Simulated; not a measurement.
# Gd2Si4Cu4C2, r2SCAN: a self-consistent calculation at fixed positions

Program: an electronic-structure code (development build), plane waves with its own PAW datasets. The cell is a known structure type with other elements put in, at an estimated volume. It was generated, and needn't be a real material.

## Input

Lengths are in Å, energies in eV and positions fractional. Keys for the starting density, mixing and convergence are left out.

```yaml
crystal:
  lattice:
    - [3.9794996, 3.9794996, 0.0]
    - [3.9794996, -3.9794996, 0.0]
    - [0.0, 0.0, 5.24155841]
  atoms:
    - { symbol: Gd, position: [0.0, 0.0, 0.0], spin: 7.0 }
    - { symbol: Gd, position: [0.5, 0.5, 0.0], spin: 7.0 }
    - { symbol: Si, position: [0.0, 0.5, 0.224] }
    - { symbol: Si, position: [0.5, 0.0, 0.224] }
    - { symbol: Si, position: [0.0, 0.5, 0.776] }
    - { symbol: Si, position: [0.5, 0.0, 0.776] }
    - { symbol: Cu, position: [0.25, 0.75, 0.5], spin: 1.0 }
    - { symbol: Cu, position: [0.75, 0.25, 0.5], spin: 1.0 }
    - { symbol: Cu, position: [0.25, 0.25, 0.5], spin: 1.0 }
    - { symbol: Cu, position: [0.75, 0.75, 0.5], spin: 1.0 }
    - { symbol: C, position: [0.0, 0.0, 0.5] }
    - { symbol: C, position: [0.5, 0.5, 0.5] }
kpoints:
  mp_grid: { grid: [3, 3, 4], shift: [0.5, 0.5, 0.0] }
magnetization:
  spin_polarized: true
scf:
  occupations: { method: fermi_dirac }
hamiltonian:
  pseudopotentials: { kind: paw }
  xc: r2scan
basis:
  ecutwfc: 500
```

## Result

- Free energy: -48274.7222 eV per cell, -4022.8935 eV per atom (its zero depends on the PAW datasets)
- Energy extrapolated to zero smearing: -48274.6539 eV per cell
- Valence electrons: 136
- k-points at the start of the run: 9
- Spin: collinear
- Total spin moment of the cell: about 13.8 μB

Electrons near each atom are the smooth valence density's integral over a sphere (radii in Å: Gd 1.40, Si 1.40, Cu 1.40, C 1.06). The spheres may overlap, only waves up to 11 Å⁻¹ are summed, and the values aren't ionic charges. The spin moments are the program's own, from other spheres that don't overlap.

| Atom | Electrons | Spin moment, μB |
|---|---|---|
| Gd 1 | 15.76 | 6.93 |
| Gd 2 | 15.76 | 6.93 |
| Si 3 | 3.61 | -0.03 |
| Si 4 | 3.61 | -0.03 |
| Si 5 | 3.61 | -0.03 |
| Si 6 | 3.61 | -0.03 |
| Cu 7 | 19.21 | 0.00 |
| Cu 8 | 19.21 | 0.00 |
| Cu 9 | 19.21 | 0.00 |
| Cu 10 | 19.21 | 0.00 |
| C 11 | 3.77 | -0.06 |
| C 12 | 3.77 | -0.06 |

Long-wave Fourier components of the smooth valence density, as its integral over the cell times exp(-iG·r), in electrons:

| h k l | d, Å | Re | Im |
|---|---|---|---|
| 0 0 1 | 5.242 | -44.6 | 0.00 |
| 1 1 0 | 3.979 | 23.7 | 0.00 |
| 1 -1 0 | 3.979 | 23.7 | 0.00 |
| 1 1 1 | 3.170 | 15.8 | 0.00 |
| 1 1 -1 | 3.170 | 15.8 | 0.00 |
| 1 -1 1 | 3.170 | 15.8 | 0.00 |
| 1 -1 -1 | 3.170 | 15.8 | 0.00 |
| 0 2 0 | 2.814 | -28.9 | 0.00 |
| 2 0 0 | 2.814 | -28.9 | 0.00 |
| 0 0 2 | 2.621 | 73.9 | 0.00 |
| 0 2 1 | 2.479 | 66.6 | 0.00 |
| 0 2 -1 | 2.479 | 66.6 | 0.00 |
| 2 0 1 | 2.479 | 66.6 | 0.00 |
| 2 0 -1 | 2.479 | 66.6 | 0.00 |

This state isn't known to be the ground state.
